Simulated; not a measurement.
# AsTi2, r2SCAN with spin-orbit coupling: a self-consistent calculation at fixed positions

Program: an electronic-structure code (development build), plane waves with its own PAW datasets. The cell is a known structure type with other elements put in, at an estimated volume. It was generated, and needn't be a real material.

## Input

Lengths are in Å, energies in eV and positions fractional. Keys for the starting density, mixing and convergence are left out.

```yaml
crystal:
  lattice:
    - [0.0, 2.865516, 2.865516]
    - [2.865516, 0.0, 2.865516]
    - [2.865516, 2.865516, 0.0]
  atoms:
    - { symbol: As, position: [0.0, 0.0, 0.0] }
    - { symbol: Ti, position: [0.25, 0.25, 0.25], spin: 1, spin_axis: [0.70711, 0.70711, 0.0] }
    - { symbol: Ti, position: [0.75, 0.75, 0.75], spin: 1, spin_axis: [0.70711, 0.70711, 0.0] }
kpoints:
  mp_grid: { grid: [5, 5, 5], shift: [0.0, 0.0, 0.0] }
magnetization:
  noncollinear: true
  spin_orbit: true
scf:
  occupations: { method: fermi_dirac }
hamiltonian:
  pseudopotentials: { kind: paw_fr }
  xc: r2scan
basis:
  ecutwfc: 500
```

## Result

- Free energy: -9870.3779 eV per cell, -3290.1260 eV per atom (its zero depends on the PAW datasets)
- Energy extrapolated to zero smearing: -9870.3463 eV per cell
- Valence electrons: 39
- k-points at the start of the run: 27
- Spin: spinor wavefunctions, with every site's spin moment under 0.01 μB

Electrons near each atom are the smooth valence density's integral over a sphere (radii in Å: As 1.40, Ti 1.40). The spheres may overlap, only waves up to 11 Å⁻¹ are summed, and the values aren't ionic charges.

| Atom | Electrons |
|---|---|
| As 1 | 14.92 |
| Ti 2 | 11.28 |
| Ti 3 | 11.28 |

Long-wave Fourier components of the smooth valence density, as its integral over the cell times exp(-iG·r), in electrons:

| h k l | d, Å | Re | Im |
|---|---|---|---|
| 0 0 1 | 3.309 | 10.7 | 0.00 |
| 0 1 0 | 3.309 | 10.7 | 0.00 |
| 1 0 0 | 3.309 | 10.7 | 0.00 |
| 1 1 1 | 3.309 | 10.7 | 0.00 |
| 0 1 1 | 2.865 | -4.32 | 0.00 |
| 1 0 1 | 2.865 | -4.32 | 0.00 |
| 1 1 0 | 2.865 | -4.32 | 0.00 |
| 0 1 -1 | 2.026 | 17.0 | 0.00 |
| 1 0 -1 | 2.026 | 17.0 | 0.00 |
| 1 1 2 | 2.026 | 17.0 | 0.00 |
| 1 -1 0 | 2.026 | 17.0 | 0.00 |
| 1 2 1 | 2.026 | 17.0 | 0.00 |
| 2 1 1 | 2.026 | 17.0 | 0.00 |
| 0 1 2 | 1.728 | 5.98 | 0.00 |

This state isn't known to be the ground state.
